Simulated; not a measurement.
# Rb2AlF7Ca, PBE: a self-consistent calculation at fixed positions

Program: an electronic-structure code (development build), plane waves with its own PAW datasets. The cell is a stack of two films. It was generated, and needn't be a real material.

## Input

Lengths are in Å, energies in eV and positions fractional. Keys for the starting density, mixing and convergence are left out.

```yaml
crystal:
  lattice:
    - [5.153512, -0.074181, 0.041908]
    - [0.055914, -3.909113, -0.004537]
    - [0.062679, 0.009003, 7.836308]
  atoms:
    - { symbol: Rb, position: [0.530452, 0.018338, 0.356406] }
    - { symbol: Al, position: [0.029609, 0.50415, 0.121831] }
    - { symbol: F, position: [0.028739, 0.516915, 0.357362] }
    - { symbol: F, position: [0.044019, 0.019318, 0.114719] }
    - { symbol: F, position: [0.311219, 0.522194, 0.122145] }
    - { symbol: F, position: [0.757763, 0.511578, 0.122134] }
    - { symbol: F, position: [0.048847, 0.831608, 0.863037] }
    - { symbol: F, position: [0.54644, 0.808582, 0.609274] }
    - { symbol: F, position: [0.548775, 0.323451, 0.856508] }
    - { symbol: Rb, position: [0.041221, 0.333273, 0.609382] }
    - { symbol: Ca, position: [0.554943, 0.804683, 0.860682] }
kpoints:
  mp_grid: { grid: [4, 5, 3], shift: [0.0, 0.5, 0.0] }
magnetization:
  spin_polarized: false
scf:
  occupations: { method: fermi_dirac, width: 0.0107 }
  lower_state_search: "off"
hamiltonian:
  pseudopotentials: { kind: paw }
  xc: pbe
basis:
  ecutwfc: 420
```

## Result

- Free energy: -14556.7503 eV per cell, -1323.3409 eV per atom (its zero depends on the PAW datasets)
- Energy extrapolated to zero smearing: -14556.7503 eV per cell
- Valence electrons: 80
- k-points at the start of the run: 31
- Spin: not polarised

Electrons near each atom are the smooth valence density's integral over a sphere (radii in Å: Rb 1.40, Al 1.40, F 0.96, Ca 1.40). The spheres may overlap, only waves up to 11 Å⁻¹ are summed, and the values aren't ionic charges.

| Atom | Electrons |
|---|---|
| Rb 1 | 7.60 |
| Al 2 | 7.77 |
| F 3 | 6.82 |
| F 4 | 6.79 |
| F 5 | 6.92 |
| F 6 | 6.95 |
| F 7 | 6.70 |
| F 8 | 6.79 |
| F 9 | 6.83 |
| Rb 10 | 7.63 |
| Ca 11 | 9.22 |

Long-wave Fourier components of the smooth valence density, as its integral over the cell times exp(-iG·r), in electrons:

| h k l | d, Å | Re | Im |
|---|---|---|---|
| 0 0 1 | 7.835 | 10.6 | -0.28 |
| 1 0 0 | 5.151 | -1.64 | 1.30 |
| 1 0 1 | 4.337 | -3.41 | -9.12 |
| 1 0 -1 | 4.273 | 2.80 | 9.38 |
| 0 0 2 | 3.918 | -2.87 | -0.62 |
| 0 1 0 | 3.908 | -5.68 | 7.84 |
| 0 1 -1 | 3.501 | 2.64 | -3.84 |
| 0 1 1 | 3.493 | -6.75 | 10.4 |
| 1 1 0 | 3.157 | -5.10 | -4.08 |
| 1 0 2 | 3.143 | -0.96 | -7.64 |
| 1 0 -2 | 3.094 | 3.97 | 6.42 |
| 1 -1 0 | 3.071 | -2.85 | 4.28 |
| 1 1 1 | 2.937 | 20.6 | 6.02 |
| 1 1 -1 | 2.921 | 15.9 | 1.94 |

This state isn't known to be the ground state.
